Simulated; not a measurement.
# HgCu2I4, PBE: a self-consistent calculation at fixed positions

Program: an electronic-structure code (development build), plane waves with its own PAW datasets. The cell is strained, with displaced atoms. It was generated, and needn't be a real material.

## Input

Lengths are in Å, energies in eV and positions fractional. Keys for the starting density, mixing and convergence are left out.

```yaml
crystal:
  lattice:
    - [6.152111, -0.0177, -0.00803]
    - [-0.0177, 6.129665, -0.169915]
    - [-0.008102, -0.171452, 6.209569]
  atoms:
    - { symbol: Hg, position: [0.039252, 0.987371, 0.010042] }
    - { symbol: Cu, position: [0.007774, 0.503683, 0.508089] }
    - { symbol: Cu, position: [0.50632, 0.976297, 0.504536] }
    - { symbol: I, position: [0.259992, 0.23657, 0.278808] }
    - { symbol: I, position: [0.273859, 0.748516, 0.739329] }
    - { symbol: I, position: [0.742412, 0.755425, 0.256007] }
    - { symbol: I, position: [0.745276, 0.26116, 0.71853] }
kpoints:
  mp_grid: { grid: [3, 3, 3], shift: [0.0, 0.5, 0.5] }
magnetization:
  spin_polarized: false
scf:
  occupations: { method: fermi_dirac }
  lower_state_search: "off"
hamiltonian:
  pseudopotentials: { kind: paw }
  xc: pbe
basis:
  ecutwfc: 420
```

## Result

- Free energy: -57116.3872 eV per cell, -8159.4839 eV per atom (its zero depends on the PAW datasets)
- Energy extrapolated to zero smearing: -57116.3864 eV per cell
- Valence electrons: 126
- k-points at the start of the run: 14
- Spin: not polarised

Electrons near each atom are the smooth valence density's integral over a sphere (radii in Å: Hg 1.40, Cu 1.40, I 1.40). The spheres may overlap, only waves up to 11 Å⁻¹ are summed, and the values aren't ionic charges.

| Atom | Electrons |
|---|---|
| Hg 1 | 18.66 |
| Cu 2 | 18.40 |
| Cu 3 | 18.59 |
| I 4 | 15.19 |
| I 5 | 15.19 |
| I 6 | 15.13 |
| I 7 | 15.15 |

Long-wave Fourier components of the smooth valence density, as the integral over the cell of the density times exp(-iG·r), in electrons:

| h k l | d, Å | Re | Im |
|---|---|---|---|
| 0 0 1 | 6.202 | -24.8 | 0.23 |
| 1 0 0 | 6.152 | 12.8 | -4.18 |
| 0 1 0 | 6.123 | 17.9 | 4.44 |
| 0 1 -1 | 4.483 | 15.8 | 5.89 |
| 1 0 -1 | 4.374 | 15.4 | -2.05 |
| 1 0 1 | 4.362 | 15.5 | -4.99 |
| 1 -1 0 | 4.353 | -17.8 | -1.58 |
| 1 1 0 | 4.327 | -17.5 | -6.01 |
| 0 1 1 | 4.242 | 15.4 | -1.98 |
| 1 -1 1 | 3.627 | 43.3 | -55.5 |
| 1 1 -1 | 3.619 | 43.2 | -45.4 |
| 1 -1 -1 | 3.502 | 46.2 | 39.4 |
| 1 1 1 | 3.482 | 45.5 | 41.2 |
| 0 0 2 | 3.101 | 2.26 | -4.91 |

This state isn't known to be the ground state.
